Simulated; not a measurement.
# Ho2Si4Ni2, PBE: a self-consistent calculation at fixed positions

Program: an electronic-structure code (development build), plane waves with its own PAW datasets. The cell is a known structure type with other elements put in, at an estimated volume. It was generated, and needn't be a real material.

## Input

Lengths are in Å, energies in eV and positions fractional. Keys for the starting density, mixing and convergence are left out.

```yaml
crystal:
  lattice:
    - [3.91207615, 0.0, 0.0]
    - [1.95603857, -7.98533127, 0.0]
    - [0.0, 0.0, -3.87426932]
  atoms:
    - { symbol: Ho, position: [0.108, 0.784, 0.75], spin: 4.0 }
    - { symbol: Ho, position: [0.892, 0.216, 0.25], spin: -4.0 }
    - { symbol: Si, position: [0.2534, 0.4932, 0.25], spin: 0.0 }
    - { symbol: Si, position: [0.7466, 0.5068, 0.75], spin: 0.0 }
    - { symbol: Si, position: [0.4581, 0.0838, 0.75], spin: 0.0 }
    - { symbol: Si, position: [0.5419, 0.9162, 0.25], spin: 0.0 }
    - { symbol: Ni, position: [0.6801, 0.6398, 0.25], spin: 2.0 }
    - { symbol: Ni, position: [0.3199, 0.3602, 0.75], spin: -2.0 }
kpoints:
  mp_grid: { grid: [5, 3, 5], shift: [0.0, 0.5, 0.5] }
magnetization:
  spin_polarized: true
scf:
  occupations: { method: fermi_dirac, width: 0.0206 }
hamiltonian:
  pseudopotentials: { kind: paw }
  xc: pbe
basis:
  ecutwfc: 420
```

## Result

- Free energy: -36867.0719 eV per cell, -4608.3840 eV per atom (its zero depends on the PAW datasets)
- Energy extrapolated to zero smearing: -36867.0686 eV per cell
- Valence electrons: 94
- k-points at the start of the run: 38 (the crystal's symmetry wasn't imposed)
- Spin: collinear
- Total spin moment of the cell: about 0.0 μB

Electrons near each atom are the smooth valence density's integral over a sphere (radii in Å: Ho 1.40, Si 1.40, Ni 1.38). The spheres may overlap, only waves up to 11 Å⁻¹ are summed, and the values aren't ionic charges. The spin moments are the program's own, from other spheres that don't overlap.

| Atom | Electrons | Spin moment, μB |
|---|---|---|
| Ho 1 | 18.97 | 3.71 |
| Ho 2 | 18.97 | -3.71 |
| Si 3 | 3.97 | 0.00 |
| Si 4 | 3.97 | 0.00 |
| Si 5 | 3.72 | 0.00 |
| Si 6 | 3.72 | 0.00 |
| Ni 7 | 18.49 | 0.01 |
| Ni 8 | 18.49 | -0.01 |

Long-wave Fourier components of the smooth valence density, as its integral over the cell times exp(-iG·r), in electrons:

| h k l | d, Å | Re | Im |
|---|---|---|---|
| 0 1 0 | 7.985 | -14.6 | 0.00 |
| 0 2 0 | 3.993 | -28.8 | 0.00 |
| 1 1 0 | 3.800 | 7.82 | 0.00 |
| 1 0 0 | 3.800 | 7.82 | 0.00 |
| 0 1 1 | 3.486 | -5.06 | 0.00 |
| 0 1 -1 | 3.486 | 5.06 | 0.00 |
| 1 2 0 | 3.152 | 13.0 | 0.00 |
| 1 -1 0 | 3.152 | 13.0 | 0.00 |
| 0 2 1 | 2.780 | -34.7 | 0.00 |
| 0 2 -1 | 2.780 | 34.7 | 0.00 |
| 1 1 1 | 2.713 | -37.9 | 0.00 |
| 1 1 -1 | 2.713 | 37.9 | 0.00 |
| 1 0 1 | 2.713 | 37.9 | 0.00 |
| 1 0 -1 | 2.713 | -37.9 | 0.00 |

This state isn't known to be the ground state. An open f shell has many self-consistent states, and a run often ends in a higher one.
